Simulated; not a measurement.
# Cs2Fe4Sb4, PBE: a self-consistent calculation at fixed positions

Program: an electronic-structure code (development build), plane waves with its own PAW datasets. The cell is disordered. It was generated, and needn't be a real material.

## Input

Lengths are in Å, energies in eV and positions fractional. Keys for the starting density, mixing and convergence are left out.

```yaml
crystal:
  lattice:
    - [6.344483, 1.050483, 0.77992]
    - [0.990914, 7.430367, -0.597301]
    - [0.14022, -0.980751, 5.475596]
  atoms:
    - { symbol: Cs, position: [0.16072, 0.791544, 0.146521] }
    - { symbol: Cs, position: [0.618761, 0.805479, 0.532123] }
    - { symbol: Fe, position: [0.41844, 0.456895, 0.370432] }
    - { symbol: Fe, position: [0.046001, 0.540284, 0.658098] }
    - { symbol: Fe, position: [0.434581, 0.358231, 0.797095] }
    - { symbol: Fe, position: [0.268263, 0.143166, 0.989171] }
    - { symbol: Sb, position: [0.643647, 0.092378, 0.164405] }
    - { symbol: Sb, position: [0.934126, 0.097119, 0.791764] }
    - { symbol: Sb, position: [0.254549, 0.175602, 0.466508] }
    - { symbol: Sb, position: [0.6862, 0.561339, 0.940932] }
kpoints:
  mp_grid: { grid: [3, 3, 4], shift: [0.5, 0.5, 0.0] }
magnetization:
  spin_polarized: false
scf:
  occupations: { method: fermi_dirac }
  lower_state_search: "off"
hamiltonian:
  pseudopotentials: { kind: paw }
  xc: pbe
basis:
  ecutwfc: 420
```

## Result

- Free energy: -55190.8204 eV per cell, -5519.0820 eV per atom (its zero depends on the PAW datasets)
- Energy extrapolated to zero smearing: -55190.4484 eV per cell
- Valence electrons: 142
- k-points at the start of the run: 19
- Spin: not polarised

Electrons near each atom are the smooth valence density's integral over a sphere (radii in Å: Cs 1.40, Fe 1.40, Sb 1.40). The spheres may overlap, only waves up to 11 Å⁻¹ are summed, and the values aren't ionic charges.

| Atom | Electrons |
|---|---|
| Cs 1 | 6.78 |
| Cs 2 | 6.80 |
| Fe 3 | 15.38 |
| Fe 4 | 15.40 |
| Fe 5 | 15.46 |
| Fe 6 | 15.53 |
| Sb 7 | 13.30 |
| Sb 8 | 13.21 |
| Sb 9 | 13.36 |
| Sb 10 | 13.17 |

Long-wave Fourier components of the smooth valence density, as its integral over the cell times exp(-iG·r), in electrons:

| h k l | d, Å | Re | Im |
|---|---|---|---|
| 0 1 0 | 6.899 | -8.97 | -31.8 |
| 1 0 0 | 6.096 | -16.7 | -18.5 |
| 1 1 0 | 5.532 | -10.1 | 15.0 |
| 0 0 1 | 5.282 | 7.52 | 15.7 |
| 0 1 -1 | 4.958 | 7.81 | 8.69 |
| 1 0 1 | 4.452 | -6.13 | 31.3 |
| 1 -1 0 | 3.979 | 31.6 | -10.8 |
| 1 1 -1 | 3.933 | 3.04 | -6.27 |
| 1 -1 1 | 3.766 | 2.29 | -7.97 |
| 1 1 1 | 3.717 | 12.3 | -15.4 |
| 0 1 1 | 3.701 | 17.9 | -18.1 |
| 1 0 -1 | 3.650 | -2.06 | -6.36 |
| 1 2 0 | 3.525 | 5.87 | -8.41 |
| 0 2 0 | 3.450 | 18.5 | -28.3 |

This state isn't known to be the ground state.
